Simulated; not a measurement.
# CuCoP2O7Pd3Y, r2SCAN: a self-consistent calculation at fixed positions

Program: an electronic-structure code (development build), plane waves with its own PAW datasets. The cell is a stack of two films. It was generated, and needn't be a real material.

## Input

Lengths are in Å, energies in eV and positions fractional. Keys for the starting density, mixing and convergence are left out.

```yaml
crystal:
  lattice:
    - [4.330386, -0.015269, -0.004541]
    - [-0.489864, 4.756013, -0.002692]
    - [-0.010595, -0.006858, 10.223681]
  atoms:
    - { symbol: Cu, position: [0.194233, 0.108385, 0.110606] }
    - { symbol: Co, position: [0.263374, 0.54277, 0.325498] }
    - { symbol: P, position: [0.709629, 0.123226, 0.39093] }
    - { symbol: P, position: [0.722874, 0.550994, 0.052731] }
    - { symbol: O, position: [0.002685, 0.300154, 0.298992] }
    - { symbol: O, position: [0.518043, 0.920616, 0.321434] }
    - { symbol: O, position: [0.546821, 0.334662, 0.481874] }
    - { symbol: O, position: [0.86061, 0.880992, 0.48617] }
    - { symbol: O, position: [0.4869, 0.464816, 0.148744] }
    - { symbol: O, position: [0.112601, 0.63793, 0.555011] }
    - { symbol: O, position: [0.970079, 0.71684, 0.132483] }
    - { symbol: Pd, position: [0.373347, 0.154916, 0.715375] }
    - { symbol: Pd, position: [0.860385, 0.202843, 0.886474] }
    - { symbol: Pd, position: [0.387205, 0.69467, 0.896748] }
    - { symbol: "Y", position: [0.884014, 0.661818, 0.723037] }
kpoints:
  mp_grid: { grid: [4, 4, 2], shift: [0.5, 0.5, 0.5] }
magnetization:
  spin_polarized: false
scf:
  occupations: { method: fermi_dirac }
  lower_state_search: "off"
hamiltonian:
  pseudopotentials: { kind: paw }
  xc: r2scan
basis:
  ecutwfc: 500
```

## Result

- Free energy: -42071.2548 eV per cell, -2804.7503 eV per atom (its zero depends on the PAW datasets)
- Energy extrapolated to zero smearing: -42071.1204 eV per cell
- Valence electrons: 153
- k-points at the start of the run: 16
- Spin: not polarised

Electrons near each atom are the smooth valence density's integral over a sphere (radii in Å: Cu 1.40, Co 1.39, P 1.39, O 0.95, Pd 1.40, Y 1.40). The spheres may overlap, only waves up to 11 Å⁻¹ are summed, and the values aren't ionic charges.

| Atom | Electrons |
|---|---|
| Cu 1 | 18.32 |
| Co 2 | 17.46 |
| P 3 | 8.76 |
| P 4 | 7.88 |
| O 5 | 6.00 |
| O 6 | 6.06 |
| O 7 | 5.75 |
| O 8 | 5.66 |
| O 9 | 6.00 |
| O 10 | 5.50 |
| O 11 | 5.90 |
| Pd 12 | 17.10 |
| Pd 13 | 17.26 |
| Pd 14 | 17.35 |
| Y 15 | 9.08 |

Long-wave Fourier components of the smooth valence density, as its integral over the cell times exp(-iG·r), in electrons:

| h k l | d, Å | Re | Im |
|---|---|---|---|
| 0 0 1 | 10.224 | 14.7 | -1.26 |
| 0 0 2 | 5.112 | -12.5 | 13.0 |
| 0 1 0 | 4.754 | -3.75 | -9.22 |
| 0 1 -1 | 4.313 | 5.78 | -13.9 |
| 0 1 1 | 4.309 | 8.07 | 3.61 |
| 1 0 0 | 4.306 | -0.94 | -24.8 |
| 1 0 -1 | 3.971 | 16.9 | 0.83 |
| 1 0 1 | 3.965 | -10.1 | -9.87 |
| 0 1 -2 | 3.484 | 8.33 | 18.9 |
| 0 1 2 | 3.479 | -2.79 | -5.16 |
| 0 0 3 | 3.408 | -4.98 | -6.82 |
| 1 -1 0 | 3.374 | 2.59 | 5.59 |
| 1 0 -2 | 3.297 | 16.0 | 22.1 |
| 1 0 2 | 3.290 | -5.97 | 3.58 |

This state isn't known to be the ground state.
